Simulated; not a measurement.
# Hf4CuSi4, r2SCAN: a self-consistent calculation at fixed positions

Program: an electronic-structure code (development build), plane waves with its own PAW datasets. The cell is strained, with displaced atoms. It was generated, and needn't be a real material.

## Input

Lengths are in Å, energies in eV and positions fractional. Keys for the starting density, mixing and convergence are left out.

```yaml
crystal:
  lattice:
    - [-0.002483, 3.77036, -0.011862]
    - [4.861085, -1.88839, -0.046634]
    - [-1.818161, 1.912176, -8.30305]
  atoms:
    - { symbol: Hf, position: [0.094015, 0.838872, 0.626063] }
    - { symbol: Hf, position: [0.908078, 0.149355, 0.379788] }
    - { symbol: Hf, position: [0.760788, 0.354093, 0.83726] }
    - { symbol: Hf, position: [0.242656, 0.651937, 0.159135] }
    - { symbol: Cu, position: [0.990018, 0.990794, 0.006375] }
    - { symbol: Si, position: [0.395862, 0.38669, 0.615844] }
    - { symbol: Si, position: [0.603034, 0.594943, 0.386805] }
    - { symbol: Si, position: [0.466559, 0.760904, 0.843568] }
    - { symbol: Si, position: [0.551677, 0.233946, 0.144653] }
kpoints:
  mp_grid: { grid: [5, 4, 2], shift: [0.0, 0.5, 0.5] }
magnetization:
  spin_polarized: false
scf:
  occupations: { method: fermi_dirac }
  lower_state_search: "off"
hamiltonian:
  pseudopotentials: { kind: paw }
  xc: r2scan
basis:
  ecutwfc: 500
```

## Result

- Free energy: -72126.5256 eV per cell, -8014.0584 eV per atom (its zero depends on the PAW datasets)
- Energy extrapolated to zero smearing: -72126.4686 eV per cell
- Valence electrons: 139
- k-points at the start of the run: 20
- Spin: not polarised

Electrons near each atom are the smooth valence density's integral over a sphere (radii in Å: Hf 1.40, Cu 1.40, Si 1.40). The spheres may overlap, only waves up to 11 Å⁻¹ are summed, and the values aren't ionic charges.

| Atom | Electrons |
|---|---|
| Hf 1 | 24.03 |
| Hf 2 | 23.98 |
| Hf 3 | 24.04 |
| Hf 4 | 23.97 |
| Cu 5 | 18.85 |
| Si 6 | 3.85 |
| Si 7 | 3.77 |
| Si 8 | 3.79 |
| Si 9 | 3.73 |

Long-wave Fourier components of the smooth valence density, as its integral over the cell times exp(-iG·r), in electrons:

| h k l | d, Å | Re | Im |
|---|---|---|---|
| 0 0 1 | 8.316 | 8.11 | 0.40 |
| 0 1 0 | 4.759 | 12.0 | 2.16 |
| 0 1 -1 | 4.548 | -13.6 | 3.34 |
| 0 0 2 | 4.158 | -1.60 | -1.87 |
| 0 1 1 | 3.810 | -7.57 | -0.54 |
| 0 1 -2 | 3.504 | -28.8 | 0.55 |
| 1 -1 1 | 3.487 | 37.1 | -1.90 |
| 1 0 0 | 3.479 | 43.9 | 0.91 |
| 1 0 1 | 3.383 | -21.2 | 0.55 |
| 1 -1 0 | 3.375 | -13.6 | -0.30 |
| 1 -1 2 | 3.077 | 8.25 | 2.65 |
| 1 0 -1 | 3.060 | 9.62 | 0.61 |
| 1 0 2 | 2.874 | -35.0 | 0.18 |
| 1 -1 -1 | 2.860 | -40.4 | 1.29 |

This state isn't known to be the ground state.
